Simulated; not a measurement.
# Ge4Ca2Be4, PBE: a self-consistent calculation at fixed positions

Program: an electronic-structure code (development build), plane waves with its own PAW datasets. The cell is a slab in vacuum. It was generated, and needn't be a real material.

## Input

Lengths are in Å, energies in eV and positions fractional. Keys for the starting density, mixing and convergence are left out.

```yaml
crystal:
  lattice:
    - [3.964516, 0.0, 0.0]
    - [0.346807, -9.927098, 0.0]
    - [0.0, 0.0, 11.27223]
  atoms:
    - { symbol: Ge, position: [0.253553, 0.658727, 0.093689] }
    - { symbol: Ge, position: [0.737718, 0.367109, 0.268391] }
    - { symbol: Ca, position: [0.183949, 0.230234, 0.09484] }
    - { symbol: Ca, position: [0.716488, 0.779769, 0.25813] }
    - { symbol: Be, position: [0.234005, 0.901756, 0.117025] }
    - { symbol: Be, position: [0.781334, 0.11614, 0.26217] }
    - { symbol: Ge, position: [0.244977, 0.989777, 0.268522] }
    - { symbol: Ge, position: [0.712788, 0.994687, 0.098316] }
    - { symbol: Be, position: [0.264184, 0.508926, 0.278081] }
    - { symbol: Be, position: [0.72537, 0.513149, 0.086348] }
kpoints:
  mp_grid: { grid: [5, 2, 1], shift: [0.5, 0.5, 0.0] }
magnetization:
  spin_polarized: false
scf:
  occupations: { method: gaussian, width: 0.0291 }
  lower_state_search: "off"
hamiltonian:
  pseudopotentials: { kind: paw }
  xc: pbe
basis:
  ecutwfc: 420
```

## Result

- Free energy: -21180.3635 eV per cell, -2118.0364 eV per atom (its zero depends on the PAW datasets)
- Energy extrapolated to zero smearing: -21180.3615 eV per cell
- Valence electrons: 84
- k-points at the start of the run: 5
- Spin: not polarised

Electrons near each atom are the smooth valence density's integral over a sphere (radii in Å: Ge 1.40, Ca 1.40, Be 1.31). The spheres may overlap, only waves up to 11 Å⁻¹ are summed, and the values aren't ionic charges.

| Atom | Electrons |
|---|---|
| Ge 1 | 12.87 |
| Ge 2 | 12.86 |
| Ca 3 | 8.46 |
| Ca 4 | 8.56 |
| Be 5 | 2.54 |
| Be 6 | 1.96 |
| Ge 7 | 13.29 |
| Ge 8 | 13.17 |
| Be 9 | 1.54 |
| Be 10 | 1.54 |

Long-wave Fourier components of the smooth valence density, as its integral over the cell times exp(-iG·r), in electrons:

| h k l | d, Å | Re | Im |
|---|---|---|---|
| 0 0 1 | 11.272 | 29.0 | -62.9 |
| 0 1 0 | 9.927 | 12.6 | 2.68 |
| 0 1 1 | 7.450 | 5.73 | -5.74 |
| 0 1 -1 | 7.450 | 3.97 | 13.8 |
| 0 0 2 | 5.636 | -22.5 | -26.4 |
| 0 2 0 | 4.963 | 6.36 | 3.88 |
| 0 1 2 | 4.901 | 1.03 | -2.82 |
| 0 1 -2 | 4.901 | -8.24 | 7.78 |
| 0 2 1 | 4.543 | 8.46 | -16.3 |
| 0 2 -1 | 4.543 | -8.91 | -5.09 |
| 1 0 0 | 3.962 | -1.97 | 0.03 |
| 0 0 3 | 3.757 | 1.46 | -0.47 |
| 1 0 1 | 3.738 | 2.86 | -3.56 |
| 1 0 -1 | 3.738 | -2.89 | -7.27 |

This state isn't known to be the ground state.
